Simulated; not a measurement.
# Nd2Co2InC, PBE: a self-consistent calculation at fixed positions

Program: an electronic-structure code (development build), plane waves with its own PAW datasets. The cell is a known structure type with other elements put in, then strained and with its atoms displaced. It was generated, and needn't be a real material.

## Input

Lengths are in Å, energies in eV and positions fractional. Keys for the starting density, mixing and convergence are left out.

```yaml
crystal:
  lattice:
    - [-2.10978, 3.202876, 4.525159]
    - [4.264012, 0.003825, 0.018155]
    - [2.11546, 3.118213, -4.463632]
  atoms:
    - { symbol: Nd, position: [0.192351, 0.688054, 0.813253] }
    - { symbol: Nd, position: [0.815022, 0.315457, 0.194195] }
    - { symbol: Co, position: [0.286515, 0.000769, 0.288845] }
    - { symbol: Co, position: [0.704366, 0.99641, 0.703812] }
    - { symbol: In, position: [0.485689, 0.50893, 0.497232] }
    - { symbol: C, position: [0.006753, 0.002131, 0.004087] }
kpoints:
  mp_grid: { grid: [4, 5, 4], shift: [0.0, 0.5, 0.5] }
magnetization:
  spin_polarized: false
scf:
  occupations: { method: fermi_dirac }
  lower_state_search: "off"
hamiltonian:
  pseudopotentials: { kind: paw }
  xc: pbe
basis:
  ecutwfc: 420
```

## Result

- Free energy: -30761.1301 eV per cell, -5126.8550 eV per atom (its zero depends on the PAW datasets)
- Energy extrapolated to zero smearing: -30760.4788 eV per cell
- Valence electrons: 79
- k-points at the start of the run: 40
- Spin: not polarised

Electrons near each atom are the smooth valence density's integral over a sphere (radii in Å: Nd 1.40, Co 1.39, In 1.40, C 1.06). The spheres may overlap, only waves up to 11 Å⁻¹ are summed, and the values aren't ionic charges.

| Atom | Electrons |
|---|---|
| Nd 1 | 11.48 |
| Nd 2 | 11.47 |
| Co 3 | 17.14 |
| Co 4 | 16.92 |
| In 5 | 11.79 |
| C 6 | 3.81 |

Long-wave Fourier components of the smooth valence density, as its integral over the cell times exp(-iG·r), in electrons:

| h k l | d, Å | Re | Im |
|---|---|---|---|
| 1 0 0 | 5.221 | -7.11 | -1.51 |
| 0 0 1 | 5.126 | -7.63 | -0.63 |
| 1 0 -1 | 4.503 | 28.9 | 0.83 |
| 0 1 0 | 3.866 | 15.3 | 0.80 |
| 1 -1 -1 | 3.841 | 16.0 | -1.35 |
| 0 1 1 | 3.537 | -11.9 | -0.15 |
| 1 -1 0 | 3.532 | -11.0 | 1.23 |
| 1 0 1 | 3.160 | 1.91 | -1.15 |
| 1 1 0 | 2.806 | 11.2 | -0.42 |
| 2 -1 -1 | 2.784 | 12.1 | 1.18 |
| 0 1 -1 | 2.774 | 11.5 | -0.30 |
| 1 -1 -2 | 2.758 | 10.9 | 1.31 |
| 2 0 -1 | 2.732 | -21.1 | -1.19 |
| 1 0 -2 | 2.691 | -21.4 | -0.49 |

This state isn't known to be the ground state.
